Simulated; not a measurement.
# La4Ag2, r2SCAN: a self-consistent calculation at fixed positions

Program: an electronic-structure code (development build), plane waves with its own PAW datasets. The cell is a known structure type with other elements put in, at an estimated volume. It was generated, and needn't be a real material.

## Input

Lengths are in Å, energies in eV and positions fractional. Keys for the starting density, mixing and convergence are left out.

```yaml
crystal:
  lattice:
    - [0.0, 4.782846, 0.0]
    - [4.782846, 0.0, 0.0]
    - [2.391423, 2.391423, -8.439193]
  atoms:
    - { symbol: La, position: [0.5, 0.0, 0.0] }
    - { symbol: La, position: [0.0, 0.5, 0.0] }
    - { symbol: La, position: [0.329, 0.329, 0.342] }
    - { symbol: La, position: [0.671, 0.671, 0.658] }
    - { symbol: Ag, position: [0.138, 0.138, 0.724] }
    - { symbol: Ag, position: [0.862, 0.862, 0.276] }
kpoints:
  mp_grid: { grid: [4, 4, 2], shift: [0.0, 0.0, 0.0] }
magnetization:
  spin_polarized: false
scf:
  occupations: { method: fermi_dirac }
  lower_state_search: "off"
hamiltonian:
  pseudopotentials: { kind: paw }
  xc: r2scan
basis:
  ecutwfc: 500
```

## Result

- Free energy: -40267.0636 eV per cell, -6711.1773 eV per atom (its zero depends on the PAW datasets)
- Energy extrapolated to zero smearing: -40266.9141 eV per cell
- Valence electrons: 82
- k-points at the start of the run: 14
- Spin: not polarised

Electrons near each atom are the smooth valence density's integral over a sphere (radii in Å: La 1.40, Ag 1.40). The spheres may overlap, only waves up to 11 Å⁻¹ are summed, and the values aren't ionic charges.

| Atom | Electrons |
|---|---|
| La 1 | 8.31 |
| La 2 | 8.31 |
| La 3 | 8.13 |
| La 4 | 8.13 |
| Ag 5 | 18.10 |
| Ag 6 | 18.10 |

Long-wave Fourier components of the smooth valence density, as its integral over the cell times exp(-iG·r), in electrons:

| h k l | d, Å | Re | Im |
|---|---|---|---|
| 0 0 1 | 8.439 | 2.85 | 0.00 |
| 0 1 0 | 4.602 | 14.0 | 0.00 |
| 0 1 1 | 4.602 | 14.0 | 0.00 |
| 1 0 0 | 4.602 | 14.0 | 0.00 |
| 1 0 1 | 4.602 | 14.0 | 0.00 |
| 0 0 2 | 4.220 | -21.6 | 0.00 |
| 0 1 2 | 3.644 | -14.2 | 0.00 |
| 0 1 -1 | 3.644 | -14.2 | 0.00 |
| 1 0 2 | 3.644 | -14.2 | 0.00 |
| 1 0 -1 | 3.644 | -14.2 | 0.00 |
| 1 1 1 | 3.382 | 27.4 | 0.00 |
| 1 -1 0 | 3.382 | 27.4 | 0.00 |
| 1 1 0 | 3.139 | -17.2 | 0.00 |
| 1 1 2 | 3.139 | -17.3 | 0.00 |

This state isn't known to be the ground state.
